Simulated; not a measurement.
# Cu2Cs2S4, PBE0: a self-consistent calculation at fixed positions

Program: an electronic-structure code (development build), plane waves with its own PAW datasets. The cell is a known structure type with other elements put in, at an estimated volume. It was generated, and needn't be a real material.

## Input

Lengths are in Å, energies in eV and positions fractional. Keys for the starting density, mixing and convergence are left out.

```yaml
crystal:
  lattice:
    - [3.65609745, 5.90905595, 0.0]
    - [3.65609745, -5.90905595, 0.0]
    - [2.08875152, 0.0, -5.11834329]
  atoms:
    - { symbol: Cu, position: [0.0, 0.0, 0.75] }
    - { symbol: Cu, position: [0.0, 0.0, 0.25] }
    - { symbol: Cs, position: [0.354, 0.646, 0.75] }
    - { symbol: Cs, position: [0.646, 0.354, 0.25] }
    - { symbol: S, position: [0.299, 0.079, 0.93] }
    - { symbol: S, position: [0.921, 0.701, 0.57] }
    - { symbol: S, position: [0.701, 0.921, 0.07] }
    - { symbol: S, position: [0.079, 0.299, 0.43] }
kpoints:
  mp_grid: { grid: [2, 2, 2], shift: [0, 0, 0] }
magnetization:
  spin_polarized: false
scf:
  occupations: { method: gaussian, width: 0.051 }
hamiltonian:
  pseudopotentials: { kind: paw }
  xc: pbe0
basis:
  ecutwfc: 420
```

## Result

The hybrid ran on the mesh above. Its free energy and density were then corrected to a 3×3×4 mesh, by adding the change that a PBE run showed between the two meshes.

- Free energy: -28211.0081 eV per cell, -3526.3760 eV per atom (its zero depends on the PAW datasets)
- Valence electrons: 80
- k-points at the start of the run: 6
- Spin: not polarised

Electrons near each atom are the smooth valence density's integral over a sphere (radii in Å: Cu 1.40, Cs 1.40, S 1.32). The spheres may overlap, only waves up to 11 Å⁻¹ are summed, and the values aren't ionic charges.

| Atom | Electrons |
|---|---|
| Cu 1 | 18.81 |
| Cu 2 | 18.81 |
| Cs 3 | 6.68 |
| Cs 4 | 6.68 |
| S 5 | 5.21 |
| S 6 | 5.21 |
| S 7 | 5.21 |
| S 8 | 5.21 |

Long-wave Fourier components of the smooth valence density, as its integral over the cell times exp(-iG·r), in electrons:

| h k l | d, Å | Re | Im |
|---|---|---|---|
| 1 -1 0 | 5.909 | 35.4 | 0.00 |
| 0 1 0 | 5.875 | 32.7 | 0.00 |
| 1 0 0 | 5.875 | 32.7 | 0.00 |
| 0 1 1 | 4.696 | -1.14 | 0.00 |
| 1 0 1 | 4.696 | 1.14 | 0.00 |
| 1 -1 1 | 3.869 | -2.49 | 0.00 |
| 1 -1 -1 | 3.869 | 2.49 | 0.00 |
| 1 -2 0 | 3.405 | 35.1 | 0.00 |
| 2 -1 0 | 3.405 | 35.1 | 0.00 |
| 1 1 0 | 3.385 | 29.0 | 0.00 |
| 0 1 -1 | 3.353 | 13.8 | 0.00 |
| 1 0 -1 | 3.353 | -13.8 | 0.00 |
| 2 -1 1 | 3.122 | -4.20 | 0.00 |
| 1 -2 -1 | 3.122 | 4.20 | 0.00 |

This state isn't known to be the ground state.
